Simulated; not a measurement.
# O8W2CuLi2, PBE: a self-consistent calculation at fixed positions

Program: an electronic-structure code (development build), plane waves with its own PAW datasets. The cell is disordered. It was generated, and needn't be a real material.

## Input

Lengths are in Å, energies in eV and positions fractional. Keys for the starting density, mixing and convergence are left out.

```yaml
crystal:
  lattice:
    - [4.873021, -0.448748, -0.709422]
    - [-0.266341, 5.012353, 0.55226]
    - [0.255602, 0.632138, 5.879511]
  atoms:
    - { symbol: O, position: [0.12137, 0.462523, 0.448452] }
    - { symbol: O, position: [0.298232, 0.518716, 0.129047] }
    - { symbol: W, position: [0.265746, 0.950144, 0.84508] }
    - { symbol: W, position: [0.786943, 0.304455, 0.935591] }
    - { symbol: Cu, position: [0.890052, 0.712554, 0.568005] }
    - { symbol: O, position: [0.671096, 0.038434, 0.640025] }
    - { symbol: O, position: [0.322253, 0.753448, 0.511146] }
    - { symbol: Li, position: [0.605534, 0.828414, 0.219262] }
    - { symbol: Li, position: [0.134106, 0.127781, 0.30636] }
    - { symbol: O, position: [0.166756, 0.753429, 0.234746] }
    - { symbol: O, position: [0.527501, 0.645905, 0.750299] }
    - { symbol: O, position: [0.246306, 0.409984, 0.832268] }
    - { symbol: O, position: [0.794513, 0.820656, 0.896814] }
kpoints:
  mp_grid: { grid: [4, 4, 3], shift: [0.0, 0.0, 0.5] }
magnetization:
  spin_polarized: false
scf:
  occupations: { method: fermi_dirac }
  lower_state_search: "off"
hamiltonian:
  pseudopotentials: { kind: paw }
  xc: pbe
basis:
  ecutwfc: 420
```

## Result

- Free energy: -32311.4993 eV per cell, -2485.4999 eV per atom (its zero depends on the PAW datasets)
- Energy extrapolated to zero smearing: -32311.3294 eV per cell
- Valence electrons: 101
- k-points at the start of the run: 26
- Spin: not polarised

Electrons near each atom are the smooth valence density's integral over a sphere (radii in Å: O 0.95, W 1.40, Cu 1.40, Li 1.40). The spheres may overlap, only waves up to 11 Å⁻¹ are summed, and the values aren't ionic charges.

| Atom | Electrons |
|---|---|
| O 1 | 5.46 |
| O 2 | 5.46 |
| W 3 | 12.01 |
| W 4 | 11.97 |
| Cu 5 | 18.66 |
| O 6 | 5.46 |
| O 7 | 5.52 |
| Li 8 | 3.12 |
| Li 9 | 3.15 |
| O 10 | 5.54 |
| O 11 | 5.60 |
| O 12 | 5.48 |
| O 13 | 5.53 |

Long-wave Fourier components of the smooth valence density, as its integral over the cell times exp(-iG·r), in electrons:

| h k l | d, Å | Re | Im |
|---|---|---|---|
| 0 0 1 | 5.766 | -2.15 | 23.3 |
| 0 1 0 | 4.887 | -5.04 | 24.7 |
| 1 0 0 | 4.868 | 10.6 | -2.32 |
| 0 1 1 | 4.158 | -0.74 | -14.3 |
| 1 0 -1 | 3.873 | 1.57 | -0.10 |
| 1 -1 0 | 3.716 | -5.71 | -1.07 |
| 1 0 1 | 3.583 | -21.2 | -5.66 |
| 1 -1 -1 | 3.475 | -9.17 | 1.26 |
| 0 1 -1 | 3.409 | 6.34 | -22.9 |
| 1 1 0 | 3.232 | -4.86 | 8.21 |
| 1 1 1 | 2.920 | 17.2 | -16.3 |
| 0 0 2 | 2.883 | 5.85 | 1.44 |
| 1 -1 1 | 2.860 | 3.95 | 9.99 |
| 0 1 2 | 2.732 | 7.63 | 5.32 |

This state isn't known to be the ground state.
